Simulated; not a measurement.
# Ce3Ga, PBE: a self-consistent calculation at fixed positions

Program: an electronic-structure code (development build), plane waves with its own PAW datasets. The cell is a crystal's, with a point defect. It was generated, and needn't be a real material.

## Input

Lengths are in Å, energies in eV and positions fractional. Keys for the starting density, mixing and convergence are left out.

```yaml
crystal:
  lattice:
    - [5.012928, 0.034978, -0.046329]
    - [0.034978, 5.067298, -0.103107]
    - [-0.046329, -0.103107, 5.21929]
  atoms:
    - { symbol: Ce, position: [0.03552, 0.996471, 0.996235] }
    - { symbol: Ga, position: [0.998431, 0.506711, 0.497661] }
    - { symbol: Ce, position: [0.539919, 0.013451, 0.49123] }
    - { symbol: Ce, position: [0.478797, 0.470116, 0.027319] }
kpoints:
  mp_grid: { grid: [4, 4, 4], shift: [0.0, 0.5, 0.0] }
magnetization:
  spin_polarized: false
scf:
  occupations: { method: fermi_dirac }
  lower_state_search: "off"
hamiltonian:
  pseudopotentials: { kind: paw }
  xc: pbe
basis:
  ecutwfc: 420
```

## Result

- Free energy: -23509.9025 eV per cell, -5877.4756 eV per atom (its zero depends on the PAW datasets)
- Energy extrapolated to zero smearing: -23509.5479 eV per cell
- Valence electrons: 49
- k-points at the start of the run: 32
- Spin: not polarised

Electrons near each atom are the smooth valence density's integral over a sphere (radii in Å: Ce 1.40, Ga 1.40). The spheres may overlap, only waves up to 11 Å⁻¹ are summed, and the values aren't ionic charges.

| Atom | Electrons |
|---|---|
| Ce 1 | 9.36 |
| Ga 2 | 11.75 |
| Ce 3 | 9.32 |
| Ce 4 | 9.36 |

Long-wave Fourier components of the smooth valence density, as its integral over the cell times exp(-iG·r), in electrons:

| h k l | d, Å | Re | Im |
|---|---|---|---|
| 0 0 1 | 5.215 | -3.02 | -1.91 |
| 0 1 0 | 5.064 | -2.86 | -1.62 |
| 1 0 0 | 5.012 | 3.14 | -0.79 |
| 0 1 -1 | 3.708 | 4.46 | -1.90 |
| 1 0 -1 | 3.646 | -4.24 | -5.07 |
| 1 1 0 | 3.586 | -4.20 | 2.94 |
| 1 0 1 | 3.582 | -4.36 | -2.33 |
| 0 1 1 | 3.563 | 4.13 | 0.03 |
| 1 -1 0 | 3.539 | -4.23 | -1.31 |
| 1 1 -1 | 3.013 | 21.7 | -1.02 |
| 1 -1 1 | 2.949 | 21.8 | -1.84 |
| 1 -1 -1 | 2.908 | 21.4 | -1.27 |
| 1 1 1 | 2.900 | 21.3 | -1.45 |
| 0 0 2 | 2.608 | 18.5 | -0.42 |

This state isn't known to be the ground state.
